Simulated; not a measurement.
# Al3Y3Ge2Ni, PBE: a self-consistent calculation at fixed positions

Program: an electronic-structure code (development build), plane waves with its own PAW datasets. The cell is disordered. It was generated, and needn't be a real material.

## Input

Lengths are in Å, energies in eV and positions fractional. Keys for the starting density, mixing and convergence are left out.

```yaml
crystal:
  lattice:
    - [5.648748, -1.141606, -3.74498]
    - [0.028248, 5.739965, -0.789656]
    - [1.135877, 0.944507, 5.363595]
  atoms:
    - { symbol: Al, position: [0.800897, 0.086811, 0.524116] }
    - { symbol: Al, position: [0.084906, 0.435174, 0.740872] }
    - { symbol: Al, position: [0.237218, 0.714369, 0.492036] }
    - { symbol: "Y", position: [0.4234, 0.19508, 0.63687] }
    - { symbol: "Y", position: [0.169832, 0.996695, 0.023547] }
    - { symbol: "Y", position: [0.68622, 0.714258, 0.834219] }
    - { symbol: Ge, position: [0.919802, 0.321254, 0.206593] }
    - { symbol: Ge, position: [0.403495, 0.57728, 0.138949] }
    - { symbol: Ni, position: [0.822198, 0.673612, 0.399276] }
kpoints:
  mp_grid: { grid: [3, 3, 4], shift: [0.5, 0.5, 0.5] }
magnetization:
  spin_polarized: false
scf:
  occupations: { method: fermi_dirac }
  lower_state_search: "off"
hamiltonian:
  pseudopotentials: { kind: paw }
  xc: pbe
basis:
  ecutwfc: 420
```

## Result

- Free energy: -27588.5344 eV per cell, -3065.3927 eV per atom (its zero depends on the PAW datasets)
- Energy extrapolated to zero smearing: -27588.4147 eV per cell
- Valence electrons: 88
- k-points at the start of the run: 18
- Spin: not polarised

Electrons near each atom are the smooth valence density's integral over a sphere (radii in Å: Al 1.40, Y 1.40, Ge 1.40, Ni 1.38). The spheres may overlap, only waves up to 11 Å⁻¹ are summed, and the values aren't ionic charges.

| Atom | Electrons |
|---|---|
| Al 1 | 2.10 |
| Al 2 | 2.25 |
| Al 3 | 2.12 |
| Y 4 | 8.90 |
| Y 5 | 8.93 |
| Y 6 | 8.92 |
| Ge 7 | 12.83 |
| Ge 8 | 12.84 |
| Ni 9 | 17.52 |

Long-wave Fourier components of the smooth valence density, as its integral over the cell times exp(-iG·r), in electrons:

| h k l | d, Å | Re | Im |
|---|---|---|---|
| 1 0 0 | 6.322 | 3.62 | 9.04 |
| 0 1 0 | 5.772 | -15.0 | 9.93 |
| 0 0 1 | 5.133 | 1.12 | -16.6 |
| 1 0 -1 | 5.044 | -7.91 | -1.34 |
| 1 -1 0 | 4.438 | 14.5 | -5.43 |
| 1 1 0 | 4.107 | -9.97 | -14.5 |
| 1 -1 -1 | 3.931 | -7.57 | 10.8 |
| 0 1 1 | 3.845 | 3.79 | 11.5 |
| 0 1 -1 | 3.826 | -0.29 | -17.9 |
| 1 1 -1 | 3.678 | 31.7 | -3.48 |
| 1 0 1 | 3.397 | 1.51 | -25.0 |
| 2 0 -1 | 3.321 | -17.2 | -7.92 |
| 2 0 0 | 3.161 | -4.34 | 24.4 |
| 2 -1 -1 | 2.990 | -1.70 | -9.16 |

This state isn't known to be the ground state.
